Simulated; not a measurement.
# Zr2Re4, a composed functional: a self-consistent calculation at fixed positions

Program: an electronic-structure code (development build), plane waves with its own PAW datasets. The cell is a known structure type with other elements put in, at an estimated volume. It was generated, and needn't be a real material.

## Input

Lengths are in Å, energies in eV and positions fractional. Keys for the starting density, mixing and convergence are left out.

```yaml
crystal:
  lattice:
    - [0.0, 3.74619368, 3.74619368]
    - [3.74619368, 0.0, 3.74619368]
    - [3.74619368, 3.74619368, 0.0]
  atoms:
    - { symbol: Zr, position: [0.0, 0.0, 0.0] }
    - { symbol: Zr, position: [0.25, 0.25, 0.25] }
    - { symbol: Re, position: [0.625, 0.625, 0.625] }
    - { symbol: Re, position: [0.125, 0.625, 0.625] }
    - { symbol: Re, position: [0.625, 0.625, 0.125] }
    - { symbol: Re, position: [0.625, 0.125, 0.625] }
kpoints:
  mp_grid: { grid: [4, 4, 4], shift: [0.0, 0.0, 0.0] }
magnetization:
  spin_polarized: false
scf:
  occupations: { method: fermi_dirac }
  lower_state_search: "off"
hamiltonian:
  pseudopotentials: { kind: paw }
  xc: { exchange: rpbe, correlation: vwn5 }
basis:
  ecutwfc: 420
```

## Result

- Free energy: -52348.9436 eV per cell, -8724.8239 eV per atom (its zero depends on the PAW datasets)
- Energy extrapolated to zero smearing: -52348.8540 eV per cell
- Valence electrons: 84
- k-points at the start of the run: 8
- Spin: not polarised

Electrons near each atom are the smooth valence density's integral over a sphere (radii in Å: Zr 1.40, Re 1.40). The spheres may overlap, only waves up to 11 Å⁻¹ are summed, and the values aren't ionic charges.

| Atom | Electrons |
|---|---|
| Zr 1 | 10.03 |
| Zr 2 | 10.03 |
| Re 3 | 13.92 |
| Re 4 | 13.92 |
| Re 5 | 13.92 |
| Re 6 | 13.92 |

Long-wave Fourier components of the smooth valence density, as its integral over the cell times exp(-iG·r), in electrons:

| h k l | d, Å | Re | Im |
|---|---|---|---|
| 0 0 1 | 4.326 | -7.39 | 7.39 |
| 0 1 0 | 4.326 | -7.39 | 7.39 |
| 1 0 0 | 4.326 | -7.39 | 7.39 |
| 1 1 1 | 4.326 | -7.39 | -7.39 |
| 1 2 1 | 2.649 | 10.0 | 0.00 |
| 2 1 1 | 2.649 | 10.0 | 0.00 |
| 0 1 -1 | 2.649 | 10.0 | 0.00 |
| 1 0 -1 | 2.649 | 10.0 | 0.00 |
| 1 1 2 | 2.649 | 10.0 | 0.00 |
| 1 -1 0 | 2.649 | 10.0 | 0.00 |
| 0 1 2 | 2.259 | 11.9 | 11.9 |
| 0 2 1 | 2.259 | 11.9 | 11.9 |
| 1 0 2 | 2.259 | 11.9 | 11.9 |
| 1 1 -1 | 2.259 | 11.9 | -11.9 |

This state isn't known to be the ground state.
